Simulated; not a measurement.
# O4S2Y4, PBE: a self-consistent calculation at fixed positions

Program: an electronic-structure code (development build), plane waves with its own PAW datasets. The cell is a known structure type with other elements put in, at an estimated volume. It was generated, and needn't be a real material.

## Input

Lengths are in Å, energies in eV and positions fractional. Keys for the starting density, mixing and convergence are left out.

```yaml
crystal:
  lattice:
    - [1.876156, 3.249594, 0.0]
    - [-1.876156, 3.249594, 0.0]
    - [0.0, 0.0, 13.346741]
  atoms:
    - { symbol: O, position: [0.3333, 0.3334, 0.0661] }
    - { symbol: O, position: [0.6666, 0.6667, 0.5661] }
    - { symbol: O, position: [0.3333, 0.3334, 0.4339] }
    - { symbol: O, position: [0.6667, 0.6667, 0.9339] }
    - { symbol: S, position: [0.0, 0.0, 0.25] }
    - { symbol: S, position: [0.0, 0.0, 0.75] }
    - { symbol: "Y", position: [0.3333, 0.3334, 0.89298] }
    - { symbol: "Y", position: [0.6666, 0.6667, 0.39298] }
    - { symbol: "Y", position: [0.3333, 0.3334, 0.60702] }
    - { symbol: "Y", position: [0.6667, 0.6667, 0.10702] }
kpoints:
  mp_grid: { grid: [6, 6, 2], shift: [0.0, 0.0, 0.5] }
magnetization:
  spin_polarized: false
scf:
  occupations: { method: fermi_dirac }
  lower_state_search: "off"
hamiltonian:
  pseudopotentials: { kind: paw }
  xc: pbe
basis:
  ecutwfc: 420
```

## Result

- Free energy: -19490.5365 eV per cell, -1949.0536 eV per atom (its zero depends on the PAW datasets)
- Energy extrapolated to zero smearing: -19490.5365 eV per cell
- Valence electrons: 80
- k-points at the start of the run: 21
- Spin: not polarised

Electrons near each atom are the smooth valence density's integral over a sphere (radii in Å: O 0.95, S 1.32, Y 1.40). The spheres may overlap, only waves up to 11 Å⁻¹ are summed, and the values aren't ionic charges.

| Atom | Electrons |
|---|---|
| O 1 | 5.75 |
| O 2 | 5.75 |
| O 3 | 5.75 |
| O 4 | 5.75 |
| S 5 | 5.44 |
| S 6 | 5.44 |
| Y 7 | 9.02 |
| Y 8 | 9.02 |
| Y 9 | 9.02 |
| Y 10 | 9.02 |

Long-wave Fourier components of the smooth valence density, as the integral over the cell of the density times exp(-iG·r), in electrons:

| h k l | d, Å | Re | Im |
|---|---|---|---|
| 0 0 2 | 6.673 | 13.1 | 0.00 |
| 0 0 4 | 3.337 | -16.5 | 0.00 |
| 0 1 0 | 3.250 | -15.1 | 0.01 |
| 1 0 0 | 3.250 | -15.1 | 0.00 |
| 1 1 0 | 3.250 | -15.1 | 0.00 |
| 0 1 1 | 3.157 | 5.40 | 0.00 |
| 0 1 -1 | 3.157 | -5.40 | 0.00 |
| 1 0 1 | 3.157 | 5.40 | 0.00 |
| 1 0 -1 | 3.157 | -5.39 | 0.00 |
| 1 1 1 | 3.157 | -5.40 | 0.00 |
| 1 1 -1 | 3.157 | 5.39 | 0.00 |
| 0 1 2 | 2.922 | -13.6 | 0.00 |
| 0 1 -2 | 2.922 | -13.6 | 0.00 |
| 1 0 2 | 2.922 | -13.6 | 0.00 |

This state isn't known to be the ground state.
